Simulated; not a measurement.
# CoCl2F2H4, PBE: a self-consistent calculation at fixed positions

Program: an electronic-structure code (development build), plane waves with its own PAW datasets. The cell is a known structure type with other elements put in, at an estimated volume. It was generated, and needn't be a real material.

## Input

Lengths are in Å, energies in eV and positions fractional. Keys for the starting density, mixing and convergence are left out.

```yaml
crystal:
  lattice:
    - [3.73569, 4.38974, 0.0]
    - [3.73569, -4.38974, 0.0]
    - [0.483188, 0.0, -3.630962]
  atoms:
    - { symbol: Co, position: [0.0, 0.0, 0.0] }
    - { symbol: Cl, position: [0.2373, 0.2373, 0.4418] }
    - { symbol: Cl, position: [0.7627, 0.7627, 0.5582] }
    - { symbol: F, position: [0.2378, 0.7622, 0.0] }
    - { symbol: F, position: [0.7622, 0.2378, 0.0] }
    - { symbol: H, position: [0.376155, 0.759709, 0.818848] }
    - { symbol: H, position: [0.240291, 0.623845, 0.181152] }
    - { symbol: H, position: [0.623845, 0.240291, 0.181152] }
    - { symbol: H, position: [0.759709, 0.376155, 0.818848] }
kpoints:
  mp_grid: { grid: [3, 3, 5], shift: [0.0, 0.0, 0.5] }
magnetization:
  spin_polarized: false
scf:
  occupations: { method: fermi_dirac, width: 0.0554 }
  lower_state_search: "off"
hamiltonian:
  pseudopotentials: { kind: paw }
  xc: pbe
basis:
  ecutwfc: 420
```

## Result

- Free energy: -8959.2302 eV per cell, -995.4700 eV per atom (its zero depends on the PAW datasets)
- Energy extrapolated to zero smearing: -8959.1901 eV per cell
- Valence electrons: 49
- k-points at the start of the run: 16
- Spin: not polarised

Electrons near each atom are the smooth valence density's integral over a sphere (radii in Å: Co 1.39, Cl 1.28, F 0.96, H 0.66). The spheres may overlap, only waves up to 11 Å⁻¹ are summed, and the values aren't ionic charges.

| Atom | Electrons |
|---|---|
| Co 1 | 16.40 |
| Cl 2 | 6.17 |
| Cl 3 | 6.17 |
| F 4 | 6.91 |
| F 5 | 6.91 |
| H 6 | 0.92 |
| H 7 | 0.92 |
| H 8 | 0.92 |
| H 9 | 0.92 |

Long-wave Fourier components of the smooth valence density, as its integral over the cell times exp(-iG·r), in electrons:

| h k l | d, Å | Re | Im |
|---|---|---|---|
| 0 1 0 | 5.661 | 16.3 | 0.00 |
| 1 0 0 | 5.661 | 16.3 | 0.00 |
| 1 -1 0 | 4.390 | 10.9 | 0.00 |
| 1 1 0 | 3.703 | 18.1 | 0.00 |
| 0 0 1 | 3.631 | 18.0 | 0.00 |
| 0 1 1 | 3.207 | 10.0 | 0.00 |
| 1 0 1 | 3.207 | 10.0 | 0.00 |
| 0 1 -1 | 2.925 | 15.2 | 0.00 |
| 1 0 -1 | 2.925 | 15.2 | 0.00 |
| 0 2 0 | 2.830 | -5.05 | 0.00 |
| 2 0 0 | 2.830 | -5.05 | 0.00 |
| 1 -1 1 | 2.798 | -4.31 | 0.00 |
| 1 -1 -1 | 2.798 | -4.31 | 0.00 |
| 1 1 1 | 2.783 | 29.3 | 0.00 |

This state isn't known to be the ground state.
